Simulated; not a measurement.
# S4TeFe3, r2SCAN +U: a self-consistent calculation at fixed positions

Program: an electronic-structure code (development build), plane waves with its own PAW datasets. The cell is a known structure type with other elements put in, at an estimated volume. It was generated, and needn't be a real material.

## Input

Lengths are in Å, energies in eV and positions fractional. Keys for the starting density, mixing and convergence are left out.

```yaml
crystal:
  lattice:
    - [0.0, 5.40652698, 0.0]
    - [5.40652698, 0.0, 0.0]
    - [2.70326349, 2.70326349, -5.39704991]
  atoms:
    - { symbol: S, position: [0.61685, 0.61685, 0.25784] }
    - { symbol: S, position: [0.38315, 0.87469, 0.74216] }
    - { symbol: S, position: [0.12531, 0.12531, 0.25784] }
    - { symbol: S, position: [0.87469, 0.38315, 0.74216] }
    - { symbol: Te, position: [0.0, 0.0, 0.0] }
    - { symbol: Fe, position: [0.25, 0.75, 0.5] }
    - { symbol: Fe, position: [0.75, 0.25, 0.5] }
    - { symbol: Fe, position: [0.5, 0.5, 0.0] }
kpoints:
  mp_grid: { grid: [4, 4, 4], shift: [0.0, 0.0, 0.5] }
magnetization:
  spin_polarized: true
scf:
  occupations: { method: fermi_dirac }
hamiltonian:
  pseudopotentials: { kind: paw }
  xc: r2scan
  hubbard:
    projectors: all-electron-ortho-atomic
    sites: [{ species: Fe, l: d, u_eff: 6.92 }]
basis:
  ecutwfc: 500
```

## Result

- Free energy: -24069.7307 eV per cell, -3008.7163 eV per atom (its zero depends on the PAW datasets)
- Energy extrapolated to zero smearing: -24069.7153 eV per cell
- Valence electrons: 88
- k-points at the start of the run: 32 (the crystal's symmetry wasn't imposed)
- Spin: collinear
- Total spin moment of the cell: about -2.0 μB

Electrons near each atom are the smooth valence density's integral over a sphere (radii in Å: S 1.32, Te 1.40, Fe 1.40). The spheres may overlap, only waves up to 11 Å⁻¹ are summed, and the values aren't ionic charges. The spin moments are the program's own, from other spheres that don't overlap.

| Atom | Electrons | Spin moment, μB |
|---|---|---|
| S 1 | 5.62 | 0.01 |
| S 2 | 5.62 | 0.01 |
| S 3 | 5.62 | 0.01 |
| S 4 | 5.62 | 0.01 |
| Te 5 | 14.23 | 0.02 |
| Fe 6 | 15.70 | -2.66 |
| Fe 7 | 15.70 | -2.66 |
| Fe 8 | 15.33 | 3.53 |

Long-wave Fourier components of the smooth valence density, as its integral over the cell times exp(-iG·r), in electrons:

| h k l | d, Å | Re | Im |
|---|---|---|---|
| 0 0 1 | 5.397 | -2.34 | 0.00 |
| 0 1 0 | 4.834 | -1.53 | 0.00 |
| 0 1 1 | 4.834 | -1.53 | 0.00 |
| 1 0 0 | 4.834 | -1.51 | 0.00 |
| 1 0 1 | 4.834 | -1.51 | 0.00 |
| 1 1 1 | 3.823 | -2.11 | 0.00 |
| 1 -1 0 | 3.823 | -2.11 | 0.00 |
| 1 1 0 | 3.120 | 44.5 | -11.4 |
| 1 1 2 | 3.120 | 44.5 | 11.4 |
| 1 -1 1 | 3.120 | 44.5 | -11.4 |
| 1 -1 -1 | 3.120 | 44.5 | 11.4 |
| 0 1 2 | 2.995 | -1.83 | 0.00 |
| 0 1 -1 | 2.995 | -1.83 | 0.00 |
| 1 0 2 | 2.995 | -1.77 | 0.00 |

This state isn't known to be the ground state.
